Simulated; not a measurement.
# Au4As2O10, PBE: a self-consistent calculation at fixed positions

Program: an electronic-structure code (development build), plane waves with its own PAW datasets. The cell is a known structure type with other elements put in, then strained and with its atoms displaced. It was generated, and needn't be a real material.

## Input

Lengths are in Å, energies in eV and positions fractional. Keys for the starting density, mixing and convergence are left out.

```yaml
crystal:
  lattice:
    - [5.982928, 0.000366, -0.033361]
    - [1.573069, 6.750453, -0.010192]
    - [-0.263951, -1.467219, 5.626357]
  atoms:
    - { symbol: Au, position: [0.747628, 0.507643, 0.399937] }
    - { symbol: Au, position: [0.24985, 0.494303, 0.60025] }
    - { symbol: Au, position: [0.275531, 0.18971, 0.022107] }
    - { symbol: Au, position: [0.742071, 0.807065, 0.977489] }
    - { symbol: As, position: [0.759029, 0.274565, 0.828022] }
    - { symbol: As, position: [0.238821, 0.725309, 0.170685] }
    - { symbol: O, position: [0.021392, 0.148036, 0.764419] }
    - { symbol: O, position: [0.976623, 0.870268, 0.228486] }
    - { symbol: O, position: [0.619532, 0.127035, 0.945674] }
    - { symbol: O, position: [0.387491, 0.877158, 0.061054] }
    - { symbol: O, position: [0.622929, 0.323728, 0.573609] }
    - { symbol: O, position: [0.39151, 0.661867, 0.428553] }
    - { symbol: O, position: [0.259252, 0.491773, 0.954625] }
    - { symbol: O, position: [0.74997, 0.503965, 0.052587] }
    - { symbol: O, position: [0.100745, 0.300572, 0.342689] }
    - { symbol: O, position: [0.892964, 0.705267, 0.653933] }
kpoints:
  mp_grid: { grid: [3, 3, 3], shift: [0.0, 0.0, 0.0] }
magnetization:
  spin_polarized: false
scf:
  occupations: { method: fermi_dirac, width: 0.0393 }
  lower_state_search: "off"
hamiltonian:
  pseudopotentials: { kind: paw }
  xc: pbe
basis:
  ecutwfc: 420
```

## Result

- Free energy: -67960.0617 eV per cell, -4247.5039 eV per atom (its zero depends on the PAW datasets)
- Energy extrapolated to zero smearing: -67960.0277 eV per cell
- Valence electrons: 166
- k-points at the start of the run: 14
- Spin: not polarised

Electrons near each atom are the smooth valence density's integral over a sphere (radii in Å: Au 1.40, As 1.40, O 0.95). The spheres may overlap, only waves up to 11 Å⁻¹ are summed, and the values aren't ionic charges.

| Atom | Electrons |
|---|---|
| Au 1 | 18.02 |
| Au 2 | 17.97 |
| Au 3 | 17.94 |
| Au 4 | 18.00 |
| As 5 | 16.53 |
| As 6 | 16.07 |
| O 7 | 5.80 |
| O 8 | 5.77 |
| O 9 | 5.74 |
| O 10 | 5.70 |
| O 11 | 5.73 |
| O 12 | 5.69 |
| O 13 | 5.72 |
| O 14 | 5.73 |
| O 15 | 5.52 |
| O 16 | 5.54 |

Long-wave Fourier components of the smooth valence density, as its integral over the cell times exp(-iG·r), in electrons:

| h k l | d, Å | Re | Im |
|---|---|---|---|
| 0 1 0 | 6.531 | -30.3 | -0.57 |
| 1 0 0 | 5.827 | 1.07 | 1.01 |
| 0 0 1 | 5.625 | 24.0 | -0.29 |
| 1 1 0 | 4.924 | -0.45 | 1.22 |
| 0 1 -1 | 4.921 | 13.6 | 0.09 |
| 1 1 -1 | 4.096 | -1.99 | 1.66 |
| 1 0 1 | 4.063 | -19.4 | 0.18 |
| 1 0 -1 | 4.030 | 7.18 | -0.49 |
| 1 -1 0 | 3.936 | 3.26 | -0.86 |
| 0 1 1 | 3.812 | 56.6 | -0.13 |
| 1 -1 1 | 3.494 | -8.63 | -2.07 |
| 1 1 1 | 3.408 | -33.8 | 1.39 |
| 0 2 0 | 3.266 | -18.1 | -0.43 |
| 0 2 -1 | 3.196 | -33.6 | 2.38 |

This state isn't known to be the ground state.
